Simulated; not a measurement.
# Sr4Cd2P4, PBE: a self-consistent calculation at fixed positions

Program: an electronic-structure code (development build), plane waves with its own PAW datasets. The cell is a known structure type with other elements put in, then strained and with its atoms displaced. It was generated, and needn't be a real material.

## Input

Lengths are in Å, energies in eV and positions fractional. Keys for the starting density, mixing and convergence are left out.

```yaml
crystal:
  lattice:
    - [4.208601, -0.013731, -0.01981]
    - [2.130404, -8.067092, -0.007949]
    - [0.033812, 0.001756, -7.149714]
  atoms:
    - { symbol: Sr, position: [0.287069, 0.405245, 0.407764] }
    - { symbol: Sr, position: [0.711147, 0.596387, 0.896587] }
    - { symbol: Sr, position: [0.447975, 0.06077, 0.743091] }
    - { symbol: Sr, position: [0.536869, 0.938596, 0.244146] }
    - { symbol: Cd, position: [0.084243, 0.808774, 0.577417] }
    - { symbol: Cd, position: [0.926599, 0.177448, 0.091358] }
    - { symbol: P, position: [0.095837, 0.853843, 0.922684] }
    - { symbol: P, position: [0.923843, 0.116569, 0.445075] }
    - { symbol: P, position: [0.272978, 0.344027, 0.979925] }
    - { symbol: P, position: [0.706215, 0.628413, 0.47294] }
kpoints:
  mp_grid: { grid: [5, 3, 3], shift: [0.0, 0.5, 0.5] }
magnetization:
  spin_polarized: false
scf:
  occupations: { method: fermi_dirac }
  lower_state_search: "off"
hamiltonian:
  pseudopotentials: { kind: paw }
  xc: pbe
basis:
  ecutwfc: 420
```

## Result

- Free energy: -33716.3414 eV per cell, -3371.6341 eV per atom (its zero depends on the PAW datasets)
- Energy extrapolated to zero smearing: -33716.3412 eV per cell
- Valence electrons: 100
- k-points at the start of the run: 23
- Spin: not polarised

Electrons near each atom are the smooth valence density's integral over a sphere (radii in Å: Sr 1.40, Cd 1.40, P 1.39). The spheres may overlap, only waves up to 11 Å⁻¹ are summed, and the values aren't ionic charges.

| Atom | Electrons |
|---|---|
| Sr 1 | 8.12 |
| Sr 2 | 8.11 |
| Sr 3 | 8.20 |
| Sr 4 | 8.17 |
| Cd 5 | 18.94 |
| Cd 6 | 18.95 |
| P 7 | 4.60 |
| P 8 | 4.61 |
| P 9 | 4.59 |
| P 10 | 4.56 |

Long-wave Fourier components of the smooth valence density, as its integral over the cell times exp(-iG·r), in electrons:

| h k l | d, Å | Re | Im |
|---|---|---|---|
| 0 1 0 | 8.060 | 17.3 | 0.84 |
| 0 0 1 | 7.149 | -1.41 | -0.53 |
| 0 1 -1 | 5.350 | 17.7 | -19.9 |
| 0 1 1 | 5.347 | -15.7 | -22.3 |
| 1 1 0 | 4.078 | 10.1 | -0.81 |
| 1 0 0 | 4.066 | 16.8 | -1.95 |
| 0 2 0 | 4.030 | -9.62 | -2.20 |
| 0 0 2 | 3.575 | 15.5 | -11.0 |
| 1 1 1 | 3.556 | -6.54 | -20.0 |
| 1 0 1 | 3.548 | 5.64 | 12.8 |
| 1 1 -1 | 3.529 | 4.44 | -18.1 |
| 1 0 -1 | 3.520 | -5.75 | 14.6 |
| 0 2 -1 | 3.511 | 0.35 | -16.7 |
| 0 2 1 | 3.510 | -0.02 | -18.0 |

This state isn't known to be the ground state.
